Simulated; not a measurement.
# N4Be4Ca2, PBE: a self-consistent calculation at fixed positions

Program: an electronic-structure code (development build), plane waves with its own PAW datasets. The cell is strained, with displaced atoms. It was generated, and needn't be a real material.

## Input

Lengths are in Å, energies in eV and positions fractional. Keys for the starting density, mixing and convergence are left out.

```yaml
crystal:
  lattice:
    - [-2.833189, 2.764325, 3.362702]
    - [2.864531, -2.760181, 3.384688]
    - [2.805195, 2.732187, -3.359351]
  atoms:
    - { symbol: "N", position: [0.321374, 0.813485, 0.150804] }
    - { symbol: "N", position: [0.82837, 0.672222, 0.503474] }
    - { symbol: "N", position: [0.673989, 0.184395, 0.861846] }
    - { symbol: "N", position: [0.173367, 0.357686, 0.519338] }
    - { symbol: Be, position: [0.879831, 0.386242, 0.28603] }
    - { symbol: Be, position: [0.367988, 0.1212, 0.503433] }
    - { symbol: Be, position: [0.119041, 0.625406, 0.735506] }
    - { symbol: Be, position: [0.623868, 0.891098, 0.506348] }
    - { symbol: Ca, position: [0.252925, 0.247146, 0.002575] }
    - { symbol: Ca, position: [0.747112, 0.762939, 0.021684] }
kpoints:
  mp_grid: { grid: [4, 4, 5], shift: [0.0, 0.0, 0.5] }
magnetization:
  spin_polarized: false
scf:
  occupations: { method: methfessel_paxton, width: 0.0123 }
  lower_state_search: "off"
hamiltonian:
  pseudopotentials: { kind: paw }
  xc: pbe
basis:
  ecutwfc: 420
```

## Result

- Free energy: -5550.8801 eV per cell, -555.0880 eV per atom (its zero depends on the PAW datasets)
- Energy extrapolated to zero smearing: -5550.8801 eV per cell
- Valence electrons: 48
- k-points at the start of the run: 42
- Spin: not polarised

Electrons near each atom are the smooth valence density's integral over a sphere (radii in Å: N 1.02, Be 1.31, Ca 1.40). The spheres may overlap, only waves up to 11 Å⁻¹ are summed, and the values aren't ionic charges.

| Atom | Electrons |
|---|---|
| N 1 | 5.04 |
| N 2 | 5.10 |
| N 3 | 5.01 |
| N 4 | 5.13 |
| Be 5 | 4.27 |
| Be 6 | 3.34 |
| Be 7 | 4.39 |
| Be 8 | 3.62 |
| Ca 9 | 8.56 |
| Ca 10 | 8.57 |

Long-wave Fourier components of the smooth valence density, as the integral over the cell of the density times exp(-iG·r), in electrons:

| h k l | d, Å | Re | Im |
|---|---|---|---|
| 0 1 0 | 4.360 | -0.63 | 0.47 |
| 1 0 -1 | 4.321 | -2.05 | -0.21 |
| 1 0 0 | 4.264 | 0.03 | -0.11 |
| 0 1 -1 | 4.259 | 0.21 | -0.25 |
| 1 -1 0 | 3.966 | 7.36 | 0.66 |
| 0 0 1 | 3.927 | 8.30 | -0.56 |
| 1 1 -1 | 3.374 | 6.17 | -0.22 |
| 1 -1 -1 | 2.835 | 3.44 | 0.47 |
| 1 -1 1 | 2.748 | 3.49 | -0.43 |
| 0 2 -1 | 2.577 | -14.1 | -0.76 |
| 1 1 0 | 2.568 | -12.8 | 1.00 |
| 2 0 -1 | 2.563 | -13.3 | -1.00 |
| 1 1 -2 | 2.550 | -13.1 | -1.13 |
| 1 -2 0 | 2.375 | -5.58 | -0.88 |

This state isn't known to be the ground state.
